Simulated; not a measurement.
# Co2B2Nd, PBE +U: a self-consistent calculation at fixed positions

Program: an electronic-structure code (development build), plane waves with its own PAW datasets. The cell is strained, with displaced atoms. It was generated, and needn't be a real material.

## Input

Lengths are in Å, energies in eV and positions fractional. Keys for the starting density, mixing and convergence are left out.

```yaml
crystal:
  lattice:
    - [0.009942, 3.529511, 0.031034]
    - [3.470498, 0.009942, 0.003639]
    - [1.735275, 1.72755, -4.735107]
  atoms:
    - { symbol: Co, position: [0.798796, 0.265387, 0.525949] }
    - { symbol: Co, position: [0.234596, 0.715815, 0.514865] }
    - { symbol: B, position: [0.372352, 0.36243, 0.238934] }
    - { symbol: B, position: [0.574224, 0.629319, 0.78497] }
    - { symbol: Nd, position: [0.947949, 0.040226, 0.006727] }
kpoints:
  mp_grid: { grid: [5, 6, 4], shift: [0.5, 0.0, 0.0] }
magnetization:
  spin_polarized: true
scf:
  occupations: { method: cold, width: 0.0239 }
hamiltonian:
  pseudopotentials: { kind: paw }
  xc: pbe
  hubbard:
    projectors: all-electron-ortho-atomic
    sites:
      - { species: Co, l: d, u_eff: 3.86 }
      - { species: Nd, l: f, u_eff: 2.56 }
basis:
  ecutwfc: 420
```

## Result

- Free energy: -17889.0470 eV per cell, -3577.8094 eV per atom (its zero depends on the PAW datasets)
- Energy extrapolated to zero smearing: -17889.0471 eV per cell
- Valence electrons: 54
- k-points at the start of the run: 62
- Spin: collinear
- Total spin moment of the cell: about 5.8 μB

Electrons near each atom are the smooth valence density's integral over a sphere (radii in Å: Co 1.39, B 1.15, Nd 1.40). The spheres may overlap, only waves up to 11 Å⁻¹ are summed, and the values aren't ionic charges. The spin moments are the program's own, from other spheres that don't overlap.

| Atom | Electrons | Spin moment, μB |
|---|---|---|
| Co 1 | 17.32 | 1.38 |
| Co 2 | 17.29 | 1.38 |
| B 3 | 2.86 | -0.01 |
| B 4 | 2.90 | -0.13 |
| Nd 5 | 11.85 | 2.90 |

Long-wave Fourier components of the smooth valence density, as its integral over the cell times exp(-iG·r), in electrons:

| h k l | d, Å | Re | Im |
|---|---|---|---|
| 0 0 1 | 4.752 | -18.9 | 3.37 |
| 1 0 0 | 3.328 | 9.77 | 1.40 |
| 1 0 1 | 3.289 | -1.24 | 3.28 |
| 0 1 0 | 3.262 | 0.85 | -2.14 |
| 0 1 1 | 3.258 | 9.32 | -2.35 |
| 1 1 1 | 2.482 | -13.8 | 4.01 |
| 1 -1 0 | 2.467 | -16.3 | 6.56 |
| 1 0 -1 | 2.378 | 1.38 | 1.81 |
| 0 0 2 | 2.376 | 23.8 | -5.65 |
| 0 1 -1 | 2.342 | 7.97 | -0.33 |
| 0 1 2 | 2.337 | 0.09 | -0.59 |
| 1 0 2 | 2.337 | 10.7 | -0.93 |
| 1 1 0 | 2.212 | 23.5 | -0.56 |
| 1 -1 -1 | 2.200 | 24.3 | 1.61 |

This state isn't known to be the ground state. An open f shell has many self-consistent states, and a run often ends in a higher one.
